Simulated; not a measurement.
# ReIrO6Sr2, r2SCAN: a self-consistent calculation at fixed positions

Program: an electronic-structure code (development build), plane waves with its own PAW datasets. The cell is a known structure type with other elements put in, at an estimated volume. It was generated, and needn't be a real material.

## Input

Lengths are in Å, energies in eV and positions fractional. Keys for the starting density, mixing and convergence are left out.

```yaml
crystal:
  lattice:
    - [0.0, 5.626332, 0.0]
    - [5.626332, 0.0, 0.0]
    - [2.813166, 2.813166, -4.016873]
  atoms:
    - { symbol: Re, position: [0.5, 0.5, 0.0] }
    - { symbol: Ir, position: [0.0, 0.0, 0.0] }
    - { symbol: O, position: [0.2277, 0.2861, 0.0] }
    - { symbol: O, position: [0.2861, 0.7723, 0.0] }
    - { symbol: O, position: [0.7723, 0.7139, 0.0] }
    - { symbol: O, position: [0.7139, 0.2277, 0.0] }
    - { symbol: O, position: [0.2571, 0.2571, 0.4858] }
    - { symbol: O, position: [0.7429, 0.7429, 0.5142] }
    - { symbol: Sr, position: [0.75, 0.25, 0.5] }
    - { symbol: Sr, position: [0.25, 0.75, 0.5] }
kpoints:
  mp_grid: { grid: [4, 4, 5], shift: [0.0, 0.0, 0.0] }
magnetization:
  spin_polarized: false
scf:
  occupations: { method: fermi_dirac, width: 0.1145 }
  lower_state_search: "off"
hamiltonian:
  pseudopotentials: { kind: paw }
  xc: r2scan
basis:
  ecutwfc: 500
```

## Result

- Free energy: -33355.9209 eV per cell, -3335.5921 eV per atom (its zero depends on the PAW datasets)
- Energy extrapolated to zero smearing: -33355.7546 eV per cell
- Valence electrons: 88
- k-points at the start of the run: 42
- Spin: not polarised

Electrons near each atom are the smooth valence density's integral over a sphere (radii in Å: Re 1.40, Ir 1.40, O 0.95, Sr 1.40). The spheres may overlap, only waves up to 11 Å⁻¹ are summed, and the values aren't ionic charges.

| Atom | Electrons |
|---|---|
| Re 1 | 14.49 |
| Ir 2 | 16.21 |
| O 3 | 5.78 |
| O 4 | 5.78 |
| O 5 | 5.78 |
| O 6 | 5.78 |
| O 7 | 5.77 |
| O 8 | 5.77 |
| Sr 9 | 8.01 |
| Sr 10 | 8.01 |

Long-wave Fourier components of the smooth valence density, as its integral over the cell times exp(-iG·r), in electrons:

| h k l | d, Å | Re | Im |
|---|---|---|---|
| 0 1 0 | 4.609 | 0.63 | 0.00 |
| 0 1 1 | 4.609 | 0.63 | 0.00 |
| 1 0 0 | 4.609 | 0.63 | 0.00 |
| 1 0 1 | 4.609 | 0.63 | 0.00 |
| 0 0 1 | 4.017 | 20.7 | 0.00 |
| 1 1 1 | 3.978 | 19.8 | 0.00 |
| 1 -1 0 | 3.978 | 19.8 | 0.00 |
| 1 1 0 | 2.827 | 16.2 | 0.00 |
| 1 1 2 | 2.827 | 16.2 | 0.00 |
| 1 -1 1 | 2.827 | 16.2 | 0.00 |
| 1 -1 -1 | 2.827 | 16.2 | 0.00 |
| 0 2 1 | 2.813 | 17.9 | 0.00 |
| 2 0 1 | 2.813 | 17.9 | 0.00 |
| 0 1 2 | 2.418 | 1.88 | 0.00 |

This state isn't known to be the ground state.
